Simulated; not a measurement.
# Mn6Zn2S2, r2SCAN: a self-consistent calculation at fixed positions

Program: an electronic-structure code (development build), plane waves with its own PAW datasets. The cell is a known structure type with other elements put in, at an estimated volume. It was generated, and needn't be a real material.

## Input

Lengths are in Å, energies in eV and positions fractional. Keys for the starting density, mixing and convergence are left out.

```yaml
crystal:
  lattice:
    - [4.15015333, 4.15015333, 0.0]
    - [0.0, 4.15015333, 4.15015333]
    - [4.15015333, 0.0, 4.15015333]
  atoms:
    - { symbol: Mn, position: [0.0, 0.5, 0.0], spin: 4.5 }
    - { symbol: Mn, position: [0.5, 0.0, 0.5], spin: 4.5 }
    - { symbol: Mn, position: [0.0, 0.0, 0.5], spin: 4.5 }
    - { symbol: Mn, position: [0.5, 0.5, 0.0], spin: 4.5 }
    - { symbol: Mn, position: [0.0, 0.5, 0.5], spin: 4.5 }
    - { symbol: Mn, position: [0.5, 0.0, 0.0], spin: 4.5 }
    - { symbol: Zn, position: [0.0, 0.0, 0.0], spin: 0.0 }
    - { symbol: Zn, position: [0.5, 0.5, 0.5], spin: 0.0 }
    - { symbol: S, position: [0.25, 0.25, 0.25], spin: 0.0 }
    - { symbol: S, position: [0.75, 0.75, 0.75], spin: 0.0 }
kpoints:
  mp_grid: { grid: [4, 4, 4], shift: [0.0, 0.0, 0.0] }
magnetization:
  spin_polarized: true
scf:
  occupations: { method: fermi_dirac }
hamiltonian:
  pseudopotentials: { kind: paw }
  xc: r2scan
basis:
  ecutwfc: 500
```

## Result

- Free energy: -31886.2446 eV per cell, -3188.6245 eV per atom (its zero depends on the PAW datasets)
- Energy extrapolated to zero smearing: -31886.1791 eV per cell
- Valence electrons: 126
- k-points at the start of the run: 36 (the crystal's symmetry wasn't imposed)
- Spin: collinear
- Total spin moment of the cell: about 6.2 μB

Electrons near each atom are the smooth valence density's integral over a sphere (radii in Å: Mn 1.40, Zn 1.40, S 1.32). The spheres may overlap, only waves up to 11 Å⁻¹ are summed, and the values aren't ionic charges. The spin moments are the program's own, from other spheres that don't overlap.

| Atom | Electrons | Spin moment, μB |
|---|---|---|
| Mn 1 | 14.90 | 2.94 |
| Mn 2 | 14.90 | 2.94 |
| Mn 3 | 14.90 | 2.94 |
| Mn 4 | 14.90 | 2.94 |
| Mn 5 | 14.90 | -2.91 |
| Mn 6 | 14.90 | -2.91 |
| Zn 7 | 11.13 | -0.07 |
| Zn 8 | 11.13 | -0.07 |
| S 9 | 6.82 | -0.02 |
| S 10 | 6.82 | -0.02 |

Long-wave Fourier components of the smooth valence density, as its integral over the cell times exp(-iG·r), in electrons:

| h k l | d, Å | Re | Im |
|---|---|---|---|
| 0 1 1 | 4.150 | -12.6 | 0.00 |
| 1 0 1 | 4.150 | -12.5 | 0.00 |
| 1 1 0 | 4.150 | -12.5 | 0.00 |
| 0 1 -1 | 2.935 | 1.27 | 0.00 |
| 1 0 -1 | 2.935 | 1.24 | 0.00 |
| 1 2 1 | 2.935 | 1.24 | 0.00 |
| 1 -1 0 | 2.935 | 1.24 | 0.00 |
| 2 1 1 | 2.935 | 1.27 | 0.00 |
| 1 1 2 | 2.935 | 1.24 | 0.00 |
| 0 2 0 | 2.396 | 64.4 | 0.00 |
| 2 0 0 | 2.396 | 64.4 | 0.00 |
| 2 2 2 | 2.396 | 64.4 | 0.00 |
| 0 0 2 | 2.396 | 64.4 | 0.00 |
| 0 2 2 | 2.075 | 62.1 | 0.00 |

This state isn't known to be the ground state.
